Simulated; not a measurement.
# TlS4Cr2, PBE: a self-consistent calculation at fixed positions

Program: an electronic-structure code (development build), plane waves with its own PAW datasets. The cell is a crystal's, with a point defect. It was generated, and needn't be a real material.

## Input

Lengths are in Å, energies in eV and positions fractional. Keys for the starting density, mixing and convergence are left out.

```yaml
crystal:
  lattice:
    - [5.133383, 2.964339, 0.000124]
    - [-1.713079, 2.967718, 0.000467]
    - [1.710773, 0.98902, 7.076646]
  atoms:
    - { symbol: Tl, position: [0.838765, 0.000221, 0.496159] }
    - { symbol: S, position: [0.109827, 0.491447, 0.163911] }
    - { symbol: S, position: [0.614734, 0.989688, 0.162888] }
    - { symbol: Cr, position: [0.992298, 0.976831, 0.998253] }
    - { symbol: Cr, position: [0.504594, 0.467305, 0.9947] }
    - { symbol: S, position: [0.411877, 0.000747, 0.817893] }
    - { symbol: S, position: [0.889349, 0.495886, 0.838762] }
kpoints:
  mp_grid: { grid: [3, 5, 3], shift: [0.5, 0.5, 0.0] }
magnetization:
  spin_polarized: false
scf:
  occupations: { method: fermi_dirac }
  lower_state_search: "off"
hamiltonian:
  pseudopotentials: { kind: paw }
  xc: pbe
basis:
  ecutwfc: 420
```

## Result

- Free energy: -21810.2200 eV per cell, -3115.7457 eV per atom (its zero depends on the PAW datasets)
- Energy extrapolated to zero smearing: -21810.0714 eV per cell
- Valence electrons: 65
- k-points at the start of the run: 23
- Spin: not polarised

Electrons near each atom are the smooth valence density's integral over a sphere (radii in Å: Tl 1.40, S 1.32, Cr 1.40). The spheres may overlap, only waves up to 11 Å⁻¹ are summed, and the values aren't ionic charges.

| Atom | Electrons |
|---|---|
| Tl 1 | 11.18 |
| S 2 | 5.47 |
| S 3 | 5.50 |
| Cr 4 | 13.93 |
| Cr 5 | 13.92 |
| S 6 | 5.42 |
| S 7 | 5.56 |

Long-wave Fourier components of the smooth valence density, as its integral over the cell times exp(-iG·r), in electrons:

| h k l | d, Å | Re | Im |
|---|---|---|---|
| 0 0 1 | 7.077 | 24.6 | 0.54 |
| 1 0 0 | 5.709 | 5.28 | 10.6 |
| 1 0 1 | 5.176 | -5.12 | -8.11 |
| 1 0 -1 | 3.954 | -4.38 | -5.12 |
| 0 0 2 | 3.538 | 21.8 | 0.89 |
| 1 0 2 | 3.452 | 4.00 | 7.51 |
| 0 1 0 | 3.427 | 7.95 | -0.68 |
| 0 1 1 | 3.084 | -7.16 | -0.79 |
| 0 1 -1 | 3.084 | -7.45 | -0.38 |
| 1 1 0 | 2.938 | 13.6 | 9.29 |
| 1 -1 0 | 2.938 | 14.0 | 3.29 |
| 2 0 1 | 2.936 | 14.3 | -4.87 |
| 1 1 1 | 2.858 | 15.6 | -1.85 |
| 1 -1 1 | 2.857 | 16.2 | -8.37 |

This state isn't known to be the ground state.
